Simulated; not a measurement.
# H4PtNa2Ni, revPBE with spin-orbit coupling: a self-consistent calculation at fixed positions

Program: an electronic-structure code (development build), plane waves with its own PAW datasets. The cell is a crystal's, with a point defect. It was generated, and needn't be a real material.

## Input

Lengths are in Å, energies in eV and positions fractional. Keys for the starting density, mixing and convergence are left out.

```yaml
crystal:
  lattice:
    - [-2.709859, 2.787408, 3.355072]
    - [2.901612, -2.939, 3.621165]
    - [2.838004, 3.067146, -3.472556]
  atoms:
    - { symbol: H, position: [0.20294, 0.221616, 0.454441] }
    - { symbol: H, position: [0.193154, 0.748573, 0.990305] }
    - { symbol: H, position: [0.803206, 0.795262, 0.549751] }
    - { symbol: H, position: [0.770279, 0.227983, 0.005133] }
    - { symbol: Pt, position: [0.975258, 0.956179, 0.972363] }
    - { symbol: Na, position: [0.743246, 0.238349, 0.48954] }
    - { symbol: Na, position: [0.238186, 0.734405, 0.459921] }
    - { symbol: Ni, position: [0.374797, 0.517477, 0.977523], spin: 2, spin_axis: [0.52234, 0.56451, -0.63913] }
kpoints:
  mp_grid: { grid: [4, 4, 4], shift: [0.0, 0.5, 0.0] }
magnetization:
  noncollinear: true
  spin_orbit: true
scf:
  occupations: { method: fermi_dirac }
hamiltonian:
  pseudopotentials: { kind: paw_fr }
  xc: revpbe
total_charge: 1
basis:
  ecutwfc: 420
```

## Result

- Free energy: -21455.4626 eV per cell, -2681.9328 eV per atom (its zero depends on the PAW datasets)
- Energy extrapolated to zero smearing: -21455.4068 eV per cell
- Valence electrons: 57
- k-points at the start of the run: 64
- Spin: spinor wavefunctions
- Total spin moment of the cell: about (0.7, 0.8, -0.1) μB

Electrons near each atom are the smooth valence density's integral over a sphere (radii in Å: H 0.66, Pt 1.40, Na 1.40, Ni 1.38). The spheres may overlap, only waves up to 11 Å⁻¹ are summed, and the values aren't ionic charges. The spin moments are the program's own, under a smooth weight round each atom that overlaps its neighbours', so an atom can show some of a neighbour's spin and they needn't add up to the total.

| Atom | Electrons | Spin moment (x, y, z), μB |
|---|---|---|
| H 1 | 0.57 | 0.01, 0.02, 0.00 |
| H 2 | 0.71 | 0.08, 0.09, -0.01 |
| H 3 | 0.61 | 0.01, 0.01, 0.00 |
| H 4 | 0.57 | 0.01, 0.01, 0.00 |
| Pt 5 | 16.76 | 0.03, 0.03, 0.00 |
| Na 6 | 8.16 | 0.00, 0.00, 0.00 |
| Na 7 | 8.17 | 0.00, 0.00, 0.00 |
| Ni 8 | 16.91 | 0.63, 0.69, -0.08 |

Long-wave Fourier components of the smooth valence density, as its integral over the cell times exp(-iG·r), in electrons:

| h k l | d, Å | Re | Im |
|---|---|---|---|
| 0 1 -1 | 4.577 | -1.81 | 5.47 |
| 0 1 0 | 4.548 | -1.46 | 5.56 |
| 1 0 0 | 4.385 | 4.15 | -8.78 |
| 1 0 -1 | 4.310 | 3.07 | -9.63 |
| 0 0 1 | 4.189 | 14.0 | 2.27 |
| 1 -1 0 | 4.001 | 8.01 | 10.7 |
| 1 1 -1 | 3.482 | 13.0 | 10.9 |
| 1 -1 1 | 2.923 | 27.7 | 13.8 |
| 1 -1 -1 | 2.864 | 29.7 | 3.63 |
| 0 2 -1 | 2.720 | 33.9 | -1.19 |
| 1 1 0 | 2.689 | 31.4 | 14.2 |
| 1 1 -2 | 2.666 | 33.6 | 3.72 |
| 2 0 -1 | 2.542 | 22.9 | 12.8 |
| 0 1 -2 | 2.491 | -0.77 | 3.62 |

This state isn't known to be the ground state.
